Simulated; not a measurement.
# Sr2Sb2Li2, a composed functional: a self-consistent calculation at fixed positions

Program: an electronic-structure code (development build), plane waves with its own PAW datasets. The cell is a known structure type with other elements put in, then strained and with its atoms displaced. It was generated, and needn't be a real material.

## Input

Lengths are in Å, energies in eV and positions fractional. Keys for the starting density, mixing and convergence are left out.

```yaml
crystal:
  lattice:
    - [4.772052, -0.052979, -0.024868]
    - [-2.431907, 4.348001, -0.069321]
    - [-0.045763, -0.173726, 8.751938]
  atoms:
    - { symbol: Sr, position: [0.961633, 0.989358, 0.011141] }
    - { symbol: Sr, position: [0.988125, 0.012102, 0.494382] }
    - { symbol: Sb, position: [0.635362, 0.350736, 0.286399] }
    - { symbol: Sb, position: [0.385908, 0.671771, 0.767367] }
    - { symbol: Li, position: [0.348122, 0.683289, 0.237117] }
    - { symbol: Li, position: [0.68616, 0.400468, 0.751814] }
kpoints:
  mp_grid: { grid: [4, 4, 2], shift: [0.5, 0.5, 0.5] }
magnetization:
  spin_polarized: false
scf:
  occupations: { method: methfessel_paxton, width: 0.0429 }
  lower_state_search: "off"
hamiltonian:
  pseudopotentials: { kind: paw }
  xc: { exchange: pbe, correlation: pbe }
basis:
  ecutwfc: 420
```

## Result

- Free energy: -20471.8694 eV per cell, -3411.9782 eV per atom (its zero depends on the PAW datasets)
- Energy extrapolated to zero smearing: -20471.8694 eV per cell
- Valence electrons: 56
- k-points at the start of the run: 16
- Spin: not polarised

Electrons near each atom are the smooth valence density's integral over a sphere (radii in Å: Sr 1.40, Sb 1.40, Li 1.40). The spheres may overlap, only waves up to 11 Å⁻¹ are summed, and the values aren't ionic charges.

| Atom | Electrons |
|---|---|
| Sr 1 | 7.99 |
| Sr 2 | 8.00 |
| Sb 3 | 13.19 |
| Sb 4 | 13.20 |
| Li 5 | 2.65 |
| Li 6 | 2.75 |

Long-wave Fourier components of the smooth valence density, as the integral over the cell of the density times exp(-iG·r), in electrons:

| h k l | d, Å | Re | Im |
|---|---|---|---|
| 0 0 1 | 8.747 | -1.43 | -0.61 |
| 0 0 2 | 4.373 | -13.2 | 6.89 |
| 0 1 0 | 4.318 | -2.05 | 1.53 |
| 1 -1 0 | 4.216 | 6.00 | 1.79 |
| 1 0 0 | 4.138 | -5.66 | 3.24 |
| 0 1 -1 | 3.933 | 15.8 | 4.37 |
| 0 1 1 | 3.814 | -13.9 | 3.64 |
| 1 -1 1 | 3.811 | -16.5 | 3.62 |
| 1 -1 -1 | 3.784 | 16.6 | 3.85 |
| 1 0 -1 | 3.782 | -10.8 | -0.36 |
| 1 0 1 | 3.700 | 11.4 | -3.05 |
| 0 1 -2 | 3.134 | 19.2 | 1.68 |
| 1 -1 2 | 3.049 | 16.6 | -0.40 |
| 1 0 -2 | 3.049 | 24.8 | 5.21 |

This state isn't known to be the ground state.
